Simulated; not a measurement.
# In10Ag2, PBE with spin-orbit coupling: a self-consistent calculation at fixed positions

Program: an electronic-structure code (development build), plane waves with its own PAW datasets. The cell is a known structure type with other elements put in, then strained and with its atoms displaced. It was generated, and needn't be a real material.

## Input

Lengths are in Å, energies in eV and positions fractional. Keys for the starting density, mixing and convergence are left out.

```yaml
crystal:
  lattice:
    - [4.415734, -0.074185, 0.051301]
    - [2.345972, -8.226747, 0.095311]
    - [-0.086745, 0.063271, -7.473874]
  atoms:
    - { symbol: In, position: [0.511921, 0.998886, 0.003211] }
    - { symbol: In, position: [0.496286, 0.003678, 0.500325] }
    - { symbol: Ag, position: [0.768005, 0.455397, 0.751248] }
    - { symbol: Ag, position: [0.239107, 0.545085, 0.251599] }
    - { symbol: In, position: [0.318489, 0.363041, 0.961464] }
    - { symbol: In, position: [0.680846, 0.63662, 0.45201] }
    - { symbol: In, position: [0.68558, 0.630933, 0.048374] }
    - { symbol: In, position: [0.332741, 0.360741, 0.539092] }
    - { symbol: In, position: [0.132246, 0.745437, 0.740575] }
    - { symbol: In, position: [0.875158, 0.251762, 0.250738] }
    - { symbol: In, position: [0.937713, 0.131317, 0.754356] }
    - { symbol: In, position: [0.062456, 0.869602, 0.253113] }
kpoints:
  mp_grid: { grid: [4, 3, 3], shift: [0.0, 0.5, 0.0] }
magnetization:
  noncollinear: true
  spin_orbit: true
scf:
  occupations: { method: fermi_dirac, width: 0.0592 }
hamiltonian:
  pseudopotentials: { kind: paw_fr }
  xc: pbe
basis:
  ecutwfc: 420
```

## Result

- Free energy: -71181.8766 eV per cell, -5931.8231 eV per atom (its zero depends on the PAW datasets)
- Energy extrapolated to zero smearing: -71181.8554 eV per cell
- Valence electrons: 168
- k-points at the start of the run: 19
- Spin: spinor wavefunctions, with every site's spin moment under 0.01 μB

Electrons near each atom are the smooth valence density's integral over a sphere (radii in Å: In 1.40, Ag 1.40). The spheres may overlap, only waves up to 11 Å⁻¹ are summed, and the values aren't ionic charges.

| Atom | Electrons |
|---|---|
| In 1 | 11.45 |
| In 2 | 11.47 |
| Ag 3 | 18.33 |
| Ag 4 | 18.38 |
| In 5 | 11.58 |
| In 6 | 11.58 |
| In 7 | 11.58 |
| In 8 | 11.57 |
| In 9 | 11.37 |
| In 10 | 11.39 |
| In 11 | 11.50 |
| In 12 | 11.51 |

Long-wave Fourier components of the smooth valence density, as its integral over the cell times exp(-iG·r), in electrons:

| h k l | d, Å | Re | Im |
|---|---|---|---|
| 0 1 0 | 8.185 | -26.0 | -0.62 |
| 0 0 1 | 7.472 | -0.69 | -1.55 |
| 0 1 -1 | 5.564 | -12.6 | -1.35 |
| 0 1 1 | 5.474 | 12.0 | -0.40 |
| 1 1 0 | 4.297 | 2.46 | 0.45 |
| 1 0 0 | 4.226 | -2.01 | 0.59 |
| 0 2 0 | 4.093 | 18.9 | -0.83 |
| 1 1 -1 | 3.768 | -15.3 | -0.57 |
| 0 0 2 | 3.736 | -16.1 | -0.10 |
| 1 0 -1 | 3.706 | 14.6 | 0.69 |
| 1 1 1 | 3.683 | 13.4 | -0.26 |
| 1 0 1 | 3.651 | -13.3 | 2.05 |
| 0 2 -1 | 3.615 | 7.74 | 0.57 |
| 0 2 1 | 3.565 | -4.99 | -0.03 |

This state isn't known to be the ground state.
